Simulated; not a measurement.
# Cs2Pr2Cd2Se6, PBE: a self-consistent calculation at fixed positions

Program: an electronic-structure code (development build), plane waves with its own PAW datasets. The cell is a slab in vacuum. It was generated, and needn't be a real material.

## Input

Lengths are in Å, energies in eV and positions fractional. Keys for the starting density, mixing and convergence are left out.

```yaml
crystal:
  lattice:
    - [12.480313, 0.0, 0.0]
    - [-0.72505, 8.601762, 0.0]
    - [0.0, 0.0, 10.979127]
  atoms:
    - { symbol: Cs, position: [0.661532, 0.599711, 0.333948] }
    - { symbol: Cs, position: [0.157448, 0.629226, 0.337974] }
    - { symbol: Pr, position: [0.414244, 0.131919, 0.332795] }
    - { symbol: Pr, position: [0.966989, 0.063074, 0.13951] }
    - { symbol: Cd, position: [0.217568, 0.931969, 0.066858] }
    - { symbol: Cd, position: [0.68623, 0.179895, 0.243135] }
    - { symbol: Se, position: [0.196221, 0.178961, 0.209861] }
    - { symbol: Se, position: [0.716588, 0.902824, 0.087788] }
    - { symbol: Se, position: [0.413205, 0.813534, 0.193925] }
    - { symbol: Se, position: [0.873027, 0.320516, 0.256845] }
    - { symbol: Se, position: [0.52781, 0.299082, 0.124989] }
    - { symbol: Se, position: [0.043795, 0.761485, 0.023163] }
kpoints:
  mp_grid: { grid: [2, 2, 1], shift: [0.5, 0.0, 0.0] }
magnetization:
  spin_polarized: false
scf:
  occupations: { method: fermi_dirac }
  lower_state_search: "off"
hamiltonian:
  pseudopotentials: { kind: paw }
  xc: pbe
basis:
  ecutwfc: 420
```

## Result

- Free energy: -74539.7133 eV per cell, -6211.6428 eV per atom (its zero depends on the PAW datasets)
- Energy extrapolated to zero smearing: -74539.1420 eV per cell
- Valence electrons: 180
- k-points at the start of the run: 2
- Spin: not polarised

Electrons near each atom are the smooth valence density's integral over a sphere (radii in Å: Cs 1.40, Pr 1.40, Cd 1.40, Se 1.40). The spheres may overlap, only waves up to 11 Å⁻¹ are summed, and the values aren't ionic charges.

| Atom | Electrons |
|---|---|
| Cs 1 | 6.67 |
| Cs 2 | 6.67 |
| Pr 3 | 10.36 |
| Pr 4 | 10.29 |
| Cd 5 | 18.65 |
| Cd 6 | 18.70 |
| Se 7 | 14.96 |
| Se 8 | 14.74 |
| Se 9 | 14.79 |
| Se 10 | 14.99 |
| Se 11 | 14.86 |
| Se 12 | 14.88 |

Long-wave Fourier components of the smooth valence density, as its integral over the cell times exp(-iG·r), in electrons:

| h k l | d, Å | Re | Im |
|---|---|---|---|
| 1 0 0 | 12.436 | -2.93 | -2.42 |
| 0 0 1 | 10.979 | 60.9 | -127 |
| 0 1 0 | 8.602 | 46.8 | -15.9 |
| 1 0 1 | 8.231 | 17.2 | 4.68 |
| 1 0 -1 | 8.231 | 6.65 | -20.5 |
| 1 -1 0 | 7.370 | -23.1 | -26.7 |
| 1 1 0 | 6.812 | 22.2 | -2.19 |
| 0 1 1 | 6.771 | 3.05 | -11.0 |
| 0 1 -1 | 6.771 | 67.9 | 44.7 |
| 2 0 0 | 6.218 | -12.7 | -19.1 |
| 1 -1 1 | 6.119 | 0.01 | 4.64 |
| 1 -1 -1 | 6.119 | 11.5 | -39.5 |
| 1 1 1 | 5.788 | 5.99 | -3.73 |
| 1 1 -1 | 5.788 | 31.3 | 22.4 |

This state isn't known to be the ground state.
